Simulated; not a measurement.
# O8S4Sc8, r2SCAN: a self-consistent calculation at fixed positions

Program: an electronic-structure code (development build), plane waves with its own PAW datasets. The cell is strained, with displaced atoms. It was generated, and needn't be a real material.

## Input

Lengths are in Å, energies in eV and positions fractional. Keys for the starting density, mixing and convergence are left out.

```yaml
crystal:
  lattice:
    - [5.432087, 3.190116, -0.00294]
    - [-1.772285, 3.123587, 0.00586]
    - [1.81425, 3.171884, 13.163248]
  atoms:
    - { symbol: O, position: [0.127757, 0.469382, 0.064877] }
    - { symbol: O, position: [0.624987, 0.988388, 0.072577] }
    - { symbol: O, position: [0.051173, 0.747745, 0.563742] }
    - { symbol: O, position: [0.560023, 0.214062, 0.562788] }
    - { symbol: O, position: [0.463833, 0.762997, 0.434002] }
    - { symbol: O, position: [0.948473, 0.291008, 0.422234] }
    - { symbol: O, position: [0.371174, 0.049366, 0.933267] }
    - { symbol: O, position: [0.864633, 0.499903, 0.927824] }
    - { symbol: S, position: [0.391916, 0.357509, 0.249783] }
    - { symbol: S, position: [0.881336, 0.911528, 0.251972] }
    - { symbol: S, position: [0.104599, 0.133, 0.749459] }
    - { symbol: S, position: [0.604081, 0.618887, 0.76058] }
    - { symbol: Sc, position: [0.255369, 0.561025, 0.885318] }
    - { symbol: Sc, position: [0.706274, 0.032836, 0.903908] }
    - { symbol: Sc, position: [0.157706, 0.825972, 0.386224] }
    - { symbol: Sc, position: [0.633265, 0.322909, 0.381608] }
    - { symbol: Sc, position: [0.350033, 0.679507, 0.593034] }
    - { symbol: Sc, position: [0.852825, 0.226903, 0.61422] }
    - { symbol: Sc, position: [0.301127, 0.989853, 0.107378] }
    - { symbol: Sc, position: [0.79458, 0.375586, 0.104728] }
kpoints:
  mp_grid: { grid: [3, 5, 2], shift: [0.0, 0.0, 0.0] }
magnetization:
  spin_polarized: false
scf:
  occupations: { method: fermi_dirac, width: 0.0442 }
  lower_state_search: "off"
hamiltonian:
  pseudopotentials: { kind: paw }
  xc: r2scan
basis:
  ecutwfc: 500
```

## Result

- Free energy: -25339.4846 eV per cell, -1266.9742 eV per atom (its zero depends on the PAW datasets)
- Energy extrapolated to zero smearing: -25339.4846 eV per cell
- Valence electrons: 160
- k-points at the start of the run: 16
- Spin: not polarised

Electrons near each atom are the smooth valence density's integral over a sphere (radii in Å: O 0.95, S 1.32, Sc 1.40). The spheres may overlap, only waves up to 11 Å⁻¹ are summed, and the values aren't ionic charges.

| Atom | Electrons |
|---|---|
| O 1 | 5.71 |
| O 2 | 5.81 |
| O 3 | 5.73 |
| O 4 | 5.70 |
| O 5 | 5.78 |
| O 6 | 5.67 |
| O 7 | 5.78 |
| O 8 | 5.70 |
| S 9 | 5.47 |
| S 10 | 5.44 |
| S 11 | 5.37 |
| S 12 | 5.45 |
| Sc 13 | 9.62 |
| Sc 14 | 9.75 |
| Sc 15 | 9.52 |
| Sc 16 | 9.67 |
| Sc 17 | 9.69 |
| Sc 18 | 9.46 |
| Sc 19 | 9.68 |
| Sc 20 | 9.81 |

Long-wave Fourier components of the smooth valence density, as the integral over the cell of the density times exp(-iG·r), in electrons:

| h k l | d, Å | Re | Im |
|---|---|---|---|
| 0 0 1 | 13.162 | 0.92 | -1.90 |
| 0 0 2 | 6.581 | 25.2 | 2.25 |
| 1 0 0 | 6.127 | -4.55 | 0.04 |
| 1 0 1 | 6.125 | -1.38 | 1.74 |
| 1 0 -1 | 5.119 | -1.98 | 0.97 |
| 1 0 2 | 5.115 | -1.56 | -3.87 |
| 0 0 3 | 4.387 | 0.84 | 1.04 |
| 1 0 -2 | 4.041 | -3.10 | 2.74 |
| 1 0 3 | 4.038 | 3.15 | 1.55 |
| 0 1 1 | 3.559 | -0.13 | -8.62 |
| 0 1 0 | 3.556 | 1.08 | -7.05 |
| 0 1 2 | 3.327 | -4.99 | -1.81 |
| 0 1 -1 | 3.320 | 6.41 | -1.79 |
| 0 0 4 | 3.290 | -40.6 | -4.89 |

This state isn't known to be the ground state.
